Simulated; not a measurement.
# Se4Ag2In2, PBE with spin-orbit coupling: a self-consistent calculation at fixed positions

Program: an electronic-structure code (development build), plane waves with its own PAW datasets. The cell is a known structure type with other elements put in, at an estimated volume. It was generated, and needn't be a real material.

## Input

Lengths are in Å, energies in eV and positions fractional. Keys for the starting density, mixing and convergence are left out.

```yaml
crystal:
  lattice:
    - [0.0, 5.531039, 0.0]
    - [6.031251, -2.76552, 0.0]
    - [3.381329, 0.0, -6.315419]
  atoms:
    - { symbol: Se, position: [0.5357, 0.0714, 0.7101] }
    - { symbol: Se, position: [0.4643, 0.9286, 0.2899] }
    - { symbol: Ag, position: [0.1752, 0.3504, 0.3686] }
    - { symbol: Ag, position: [0.8248, 0.6496, 0.6314] }
    - { symbol: In, position: [0.2493, 0.0, 0.0] }
    - { symbol: In, position: [0.7507, 0.0, 0.0] }
    - { symbol: Se, position: [0.1783, 0.3566, 0.9093] }
    - { symbol: Se, position: [0.8217, 0.6434, 0.0907] }
kpoints:
  mp_grid: { grid: [4, 4, 3], shift: [0.0, 0.5, 0.0] }
magnetization:
  noncollinear: true
  spin_orbit: true
scf:
  occupations: { method: fermi_dirac, width: 0.039 }
hamiltonian:
  pseudopotentials: { kind: paw_fr }
  xc: pbe
basis:
  ecutwfc: 420
```

## Result

- Free energy: -48258.7931 eV per cell, -6032.3491 eV per atom (its zero depends on the PAW datasets)
- Energy extrapolated to zero smearing: -48258.7930 eV per cell
- Valence electrons: 128
- k-points at the start of the run: 16
- Spin: spinor wavefunctions, with every site's spin moment under 0.01 μB

Electrons near each atom are the smooth valence density's integral over a sphere (radii in Å: Se 1.40, Ag 1.40, In 1.40). The spheres may overlap, only waves up to 11 Å⁻¹ are summed, and the values aren't ionic charges.

| Atom | Electrons |
|---|---|
| Se 1 | 15.23 |
| Se 2 | 15.23 |
| Ag 3 | 17.69 |
| Ag 4 | 17.69 |
| In 5 | 12.11 |
| In 6 | 12.11 |
| Se 7 | 15.21 |
| Se 8 | 15.21 |

Long-wave Fourier components of the smooth valence density, as the integral over the cell of the density times exp(-iG·r), in electrons:

| h k l | d, Å | Re | Im |
|---|---|---|---|
| 0 0 1 | 6.315 | 16.4 | 0.00 |
| 0 1 1 | 5.561 | 17.8 | 0.00 |
| 0 1 0 | 5.317 | 9.50 | 0.00 |
| 1 0 0 | 4.907 | -0.23 | 0.00 |
| 1 -1 0 | 4.907 | -0.23 | 0.00 |
| 1 0 1 | 4.362 | -6.37 | 0.00 |
| 1 -1 -1 | 4.362 | -6.37 | 0.00 |
| 0 1 2 | 3.548 | 27.8 | 0.00 |
| 1 0 -1 | 3.521 | 18.0 | 0.00 |
| 1 -1 1 | 3.521 | 18.0 | 0.00 |
| 0 1 -1 | 3.360 | 6.51 | 0.00 |
| 1 1 1 | 3.241 | -9.97 | 0.00 |
| 1 -2 -1 | 3.241 | -9.97 | 0.00 |
| 0 0 2 | 3.158 | 3.14 | 0.00 |

This state isn't known to be the ground state.
